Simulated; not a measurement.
# Ga9Cs3, PBE: a self-consistent calculation at fixed positions

Program: an electronic-structure code (development build), plane waves with its own PAW datasets. The cell is a known structure type with other elements put in, then strained and with its atoms displaced. It was generated, and needn't be a real material.

## Input

Lengths are in Å, energies in eV and positions fractional. Keys for the starting density, mixing and convergence are left out.

```yaml
crystal:
  lattice:
    - [0.0036, 6.626729, 0.110477]
    - [6.697587, 0.0036, -0.004949]
    - [3.356427, 3.184952, -7.788097]
  atoms:
    - { symbol: Ga, position: [0.393804, 0.697363, 0.211728] }
    - { symbol: Ga, position: [0.312194, 0.607703, 0.78299] }
    - { symbol: Ga, position: [0.392507, 0.088701, 0.209479] }
    - { symbol: Ga, position: [0.912456, 0.611322, 0.787844] }
    - { symbol: Ga, position: [0.219041, 0.423987, 0.553701] }
    - { symbol: Ga, position: [0.580055, 0.782066, 0.443861] }
    - { symbol: Ga, position: [0.222553, 0.011666, 0.556065] }
    - { symbol: Ga, position: [0.982971, 0.786382, 0.443717] }
    - { symbol: Cs, position: [0.868229, 0.372985, 0.260618] }
    - { symbol: Cs, position: [0.627231, 0.129739, 0.74161] }
    - { symbol: Cs, position: [0.984408, 0.992989, 0.001738] }
    - { symbol: Ga, position: [0.492841, 0.495772, 0.005568] }
kpoints:
  mp_grid: { grid: [3, 3, 3], shift: [0.5, 0.5, 0.0] }
magnetization:
  spin_polarized: false
scf:
  occupations: { method: fermi_dirac }
  lower_state_search: "off"
hamiltonian:
  pseudopotentials: { kind: paw }
  xc: pbe
basis:
  ecutwfc: 420
```

## Result

- Free energy: -51061.2889 eV per cell, -4255.1074 eV per atom (its zero depends on the PAW datasets)
- Energy extrapolated to zero smearing: -51061.2735 eV per cell
- Valence electrons: 144
- k-points at the start of the run: 14
- Spin: not polarised

Electrons near each atom are the smooth valence density's integral over a sphere (radii in Å: Ga 1.40, Cs 1.40). The spheres may overlap, only waves up to 11 Å⁻¹ are summed, and the values aren't ionic charges.

| Atom | Electrons |
|---|---|
| Ga 1 | 11.91 |
| Ga 2 | 11.91 |
| Ga 3 | 11.91 |
| Ga 4 | 11.87 |
| Ga 5 | 11.79 |
| Ga 6 | 11.82 |
| Ga 7 | 11.81 |
| Ga 8 | 11.83 |
| Cs 9 | 6.69 |
| Cs 10 | 6.70 |
| Cs 11 | 6.71 |
| Ga 12 | 11.99 |

Long-wave Fourier components of the smooth valence density, as its integral over the cell times exp(-iG·r), in electrons:

| h k l | d, Å | Re | Im |
|---|---|---|---|
| 0 0 1 | 7.838 | -15.8 | -0.55 |
| 1 0 0 | 6.176 | -12.5 | -25.8 |
| 0 1 1 | 6.162 | -13.0 | -26.0 |
| 0 1 0 | 6.156 | -10.9 | 26.9 |
| 1 0 1 | 6.030 | -12.8 | 25.8 |
| 1 1 1 | 4.712 | 3.27 | 1.20 |
| 1 -1 0 | 4.707 | 4.37 | 0.38 |
| 1 0 -1 | 4.170 | -14.0 | -6.05 |
| 0 1 2 | 4.123 | -12.3 | -5.94 |
| 0 1 -1 | 4.117 | -13.4 | 5.58 |
| 1 -1 -1 | 4.080 | 1.29 | 0.22 |
| 1 1 0 | 4.080 | 1.76 | 1.31 |
| 1 0 2 | 4.038 | -13.6 | 7.56 |
| 1 1 2 | 3.999 | 0.06 | 0.73 |

This state isn't known to be the ground state.
